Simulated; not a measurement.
# Ni4Ga4Er4, a composed functional +U: a self-consistent calculation at fixed positions

Program: an electronic-structure code (development build), plane waves with its own PAW datasets. The cell is a known structure type with other elements put in, then strained and with its atoms displaced. It was generated, and needn't be a real material.

## Input

Lengths are in Å, energies in eV and positions fractional. Keys for the starting density, mixing and convergence are left out.

```yaml
crystal:
  lattice:
    - [6.952504, -0.047738, 0.00935]
    - [-0.029781, 4.314464, 0.007195]
    - [0.009359, 0.011544, 6.963854]
  atoms:
    - { symbol: Ni, position: [0.814451, 0.244567, 0.612859] }
    - { symbol: Ni, position: [0.641992, 0.716507, 0.124018] }
    - { symbol: Ni, position: [0.319165, 0.203834, 0.906318] }
    - { symbol: Ni, position: [0.165309, 0.694166, 0.428139] }
    - { symbol: Ga, position: [0.182341, 0.191192, 0.553468] }
    - { symbol: Ga, position: [0.335571, 0.70105, 0.095369] }
    - { symbol: Ga, position: [0.659279, 0.231255, 0.926733] }
    - { symbol: Ga, position: [0.841048, 0.672641, 0.431611] }
    - { symbol: Er, position: [0.020783, 0.248724, 0.172877] }
    - { symbol: Er, position: [0.446423, 0.733915, 0.656731] }
    - { symbol: Er, position: [0.508081, 0.239862, 0.305498] }
    - { symbol: Er, position: [0.997004, 0.745922, 0.801999] }
kpoints:
  mp_grid: { grid: [3, 4, 3], shift: [0.5, 0.0, 0.5] }
magnetization:
  spin_polarized: false
scf:
  occupations: { method: fermi_dirac }
hamiltonian:
  pseudopotentials: { kind: paw }
  xc: { exchange: { rpbe: 0.82, b88: 0.18 }, correlation: vwn5 }
  hubbard:
    projectors: all-electron-ortho-atomic
    sites: [{ species: Ga, l: d, u_eff: 5.5 }]
basis:
  ecutwfc: 420
```

## Result

- Free energy: -87529.5631 eV per cell, -7294.1303 eV per atom (its zero depends on the PAW datasets)
- Energy extrapolated to zero smearing: -87528.4944 eV per cell
- Valence electrons: 212
- k-points at the start of the run: 19
- Spin: not polarised

Electrons near each atom are the smooth valence density's integral over a sphere (radii in Å: Ni 1.38, Ga 1.40, Er 1.40). The spheres may overlap, only waves up to 11 Å⁻¹ are summed, and the values aren't ionic charges.

| Atom | Electrons |
|---|---|
| Ni 1 | 17.77 |
| Ni 2 | 17.95 |
| Ni 3 | 17.79 |
| Ni 4 | 18.09 |
| Ga 5 | 12.48 |
| Ga 6 | 12.52 |
| Ga 7 | 12.30 |
| Ga 8 | 12.42 |
| Er 9 | 20.11 |
| Er 10 | 20.19 |
| Er 11 | 20.24 |
| Er 12 | 20.14 |

Eigenvalues of the Hubbard occupation matrices (for one spin):

- Ga 5 3d: 1.00 1.00 1.00 1.00 1.00
- Ga 6 3d: 1.00 1.00 1.00 1.00 1.00
- Ga 7 3d: 1.00 1.00 1.00 1.00 1.00
- Ga 8 3d: 1.00 1.00 1.00 1.00 1.00

Long-wave Fourier components of the smooth valence density, as the integral over the cell of the density times exp(-iG·r), in electrons:

| h k l | d, Å | Re | Im |
|---|---|---|---|
| 0 0 1 | 6.964 | -5.74 | -2.24 |
| 1 0 0 | 6.952 | -2.74 | -10.1 |
| 1 0 1 | 4.927 | -12.4 | 9.24 |
| 1 0 -1 | 4.913 | -17.2 | -5.96 |
| 0 1 0 | 4.314 | -7.76 | -1.67 |
| 1 -1 0 | 3.688 | -8.00 | -5.16 |
| 0 1 1 | 3.673 | -2.77 | 0.85 |
| 0 1 -1 | 3.662 | 13.6 | -18.6 |
| 1 1 0 | 3.643 | 3.72 | -3.91 |
| 0 0 2 | 3.482 | 0.58 | -12.1 |
| 2 0 0 | 3.476 | 10.4 | 0.74 |
| 1 -1 -1 | 3.261 | 9.38 | 10.5 |
| 1 -1 1 | 3.258 | 25.8 | -4.85 |
| 1 1 1 | 3.234 | -15.6 | 7.02 |

This state isn't known to be the ground state. Spin polarisation was switched off, and a magnetic state may lie much lower.
